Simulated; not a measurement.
# Li6Sm2Pt4, PBE: a self-consistent calculation at fixed positions

Program: an electronic-structure code (development build), plane waves with its own PAW datasets. The cell is a known structure type with other elements put in, at an estimated volume. It was generated, and needn't be a real material.

## Input

Lengths are in Å, energies in eV and positions fractional. Keys for the starting density, mixing and convergence are left out.

```yaml
crystal:
  lattice:
    - [0.0, 7.35702763, 0.0]
    - [-2.12379189, 3.67851382, 6.76572449]
    - [2.12379189, 3.67851382, 6.76572449]
  atoms:
    - { symbol: Li, position: [0.01285, 0.32055, 0.32045] }
    - { symbol: Li, position: [0.51285, 0.82055, 0.82045] }
    - { symbol: Li, position: [0.48715, 0.17945, 0.17955] }
    - { symbol: Li, position: [0.98715, 0.67945, 0.67955] }
    - { symbol: Li, position: [0.25, 0.75, 0.75] }
    - { symbol: Li, position: [0.75, 0.25, 0.25] }
    - { symbol: Sm, position: [0.0, 0.0, 0.0] }
    - { symbol: Sm, position: [0.5, 0.5, 0.5] }
    - { symbol: Pt, position: [0.20804, 0.12536, 0.12526] }
    - { symbol: Pt, position: [0.70804, 0.62536, 0.62526] }
    - { symbol: Pt, position: [0.29196, 0.37464, 0.37474] }
    - { symbol: Pt, position: [0.79196, 0.87464, 0.87474] }
kpoints:
  mp_grid: { grid: [3, 5, 5], shift: [0.0, 0.5, 0.5] }
magnetization:
  spin_polarized: true
scf:
  occupations: { method: fermi_dirac }
hamiltonian:
  pseudopotentials: { kind: paw }
  xc: pbe
basis:
  ecutwfc: 420
```

## Result

- Free energy: -67816.4692 eV per cell, -5651.3724 eV per atom (its zero depends on the PAW datasets)
- Energy extrapolated to zero smearing: -67816.1852 eV per cell
- Valence electrons: 122
- k-points at the start of the run: 38
- Spin: collinear
- Total spin moment of the cell: about 11.7 μB

Electrons near each atom are the smooth valence density's integral over a sphere (radii in Å: Li 1.40, Sm 1.40, Pt 1.40). The spheres may overlap, only waves up to 11 Å⁻¹ are summed, and the values aren't ionic charges. The spin moments are the program's own, from other spheres that don't overlap.

| Atom | Electrons | Spin moment, μB |
|---|---|---|
| Li 1 | 3.06 | 0.01 |
| Li 2 | 3.06 | 0.01 |
| Li 3 | 3.06 | 0.01 |
| Li 4 | 3.06 | 0.01 |
| Li 5 | 2.73 | 0.02 |
| Li 6 | 2.73 | 0.02 |
| Sm 7 | 13.77 | 5.49 |
| Sm 8 | 13.77 | 5.49 |
| Pt 9 | 16.98 | -0.04 |
| Pt 10 | 16.98 | -0.04 |
| Pt 11 | 16.98 | -0.04 |
| Pt 12 | 16.98 | -0.04 |

Long-wave Fourier components of the smooth valence density, as its integral over the cell times exp(-iG·r), in electrons:

| h k l | d, Å | Re | Im |
|---|---|---|---|
| 0 1 1 | 6.766 | 15.4 | 0.00 |
| 1 1 0 | 3.679 | -5.06 | 0.00 |
| 1 0 1 | 3.679 | -5.03 | 0.00 |
| 2 1 1 | 3.679 | -5.03 | 0.00 |
| 0 2 2 | 3.383 | -26.6 | 0.00 |
| 1 1 2 | 3.232 | -17.7 | 0.00 |
| 1 2 1 | 3.232 | -17.7 | 0.00 |
| 1 0 -1 | 3.232 | 52.4 | 0.00 |
| 1 -1 0 | 3.232 | 52.5 | 0.00 |
| 2 2 2 | 3.232 | 52.5 | 0.00 |
| 2 0 0 | 3.232 | -17.7 | 0.00 |
| 1 2 3 | 2.490 | 30.5 | 0.00 |
| 1 3 2 | 2.490 | 30.5 | 0.00 |
| 1 -2 -1 | 2.490 | 41.4 | 0.00 |

This state isn't known to be the ground state. An open f shell has many self-consistent states, and a run often ends in a higher one.
